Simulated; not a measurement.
# CrF6MgP, PBE: a self-consistent calculation at fixed positions

Program: an electronic-structure code (development build), plane waves with its own PAW datasets. The cell is a crystal's, with a point defect. It was generated, and needn't be a real material.

## Input

Lengths are in Å, energies in eV and positions fractional. Keys for the starting density, mixing and convergence are left out.

```yaml
crystal:
  lattice:
    - [5.414015, -0.001491, 6.5e-05]
    - [-2.708299, 4.690339, -0.000177]
    - [0.000917, -3.126536, 4.663062]
  atoms:
    - { symbol: Cr, position: [0.015703, 0.98676, 0.008364] }
    - { symbol: F, position: [0.228804, 0.870926, 0.75285] }
    - { symbol: F, position: [0.83384, 0.106394, 0.789825] }
    - { symbol: F, position: [0.690254, 0.526146, 0.757437] }
    - { symbol: F, position: [0.720353, 0.071329, 0.242074] }
    - { symbol: F, position: [0.154023, 0.909165, 0.24174] }
    - { symbol: F, position: [0.349407, 0.480415, 0.212884] }
    - { symbol: Mg, position: [0.46285, 0.963696, 0.461457] }
    - { symbol: P, position: [0.778447, 0.613305, 0.315395] }
kpoints:
  mp_grid: { grid: [4, 5, 4], shift: [0.0, 0.0, 0.5] }
magnetization:
  spin_polarized: false
scf:
  occupations: { method: fermi_dirac }
  lower_state_search: "off"
hamiltonian:
  pseudopotentials: { kind: paw }
  xc: pbe
basis:
  ecutwfc: 420
```

## Result

- Free energy: -10907.3030 eV per cell, -1211.9226 eV per atom (its zero depends on the PAW datasets)
- Energy extrapolated to zero smearing: -10907.1129 eV per cell
- Valence electrons: 71
- k-points at the start of the run: 40
- Spin: not polarised

Electrons near each atom are the smooth valence density's integral over a sphere (radii in Å: Cr 1.40, F 0.96, Mg 1.40, P 1.39). The spheres may overlap, only waves up to 11 Å⁻¹ are summed, and the values aren't ionic charges.

| Atom | Electrons |
|---|---|
| Cr 1 | 14.09 |
| F 2 | 6.70 |
| F 3 | 6.65 |
| F 4 | 6.70 |
| F 5 | 6.70 |
| F 6 | 6.80 |
| F 7 | 6.73 |
| Mg 8 | 9.59 |
| P 9 | 3.97 |

Long-wave Fourier components of the smooth valence density, as its integral over the cell times exp(-iG·r), in electrons:

| h k l | d, Å | Re | Im |
|---|---|---|---|
| 0 0 1 | 4.663 | 6.35 | -5.14 |
| 1 -1 0 | 4.447 | 3.43 | -5.10 |
| 0 1 -1 | 4.447 | 4.17 | -0.12 |
| 1 0 0 | 4.445 | 4.20 | 1.11 |
| 1 -1 1 | 3.896 | 23.2 | -0.86 |
| 0 1 0 | 3.895 | 23.8 | 5.76 |
| 1 0 -1 | 3.894 | 24.2 | -3.51 |
| 0 1 -2 | 2.804 | 8.95 | -4.80 |
| 1 -1 -1 | 2.804 | 10.4 | 1.88 |
| 1 0 1 | 2.803 | 8.56 | 3.69 |
| 1 -2 1 | 2.708 | 1.20 | -2.60 |
| 2 -1 0 | 2.707 | 3.46 | -3.57 |
| 1 1 -1 | 2.707 | 5.03 | 1.04 |
| 1 -1 2 | 2.403 | 2.77 | -4.47 |

This state isn't known to be the ground state.
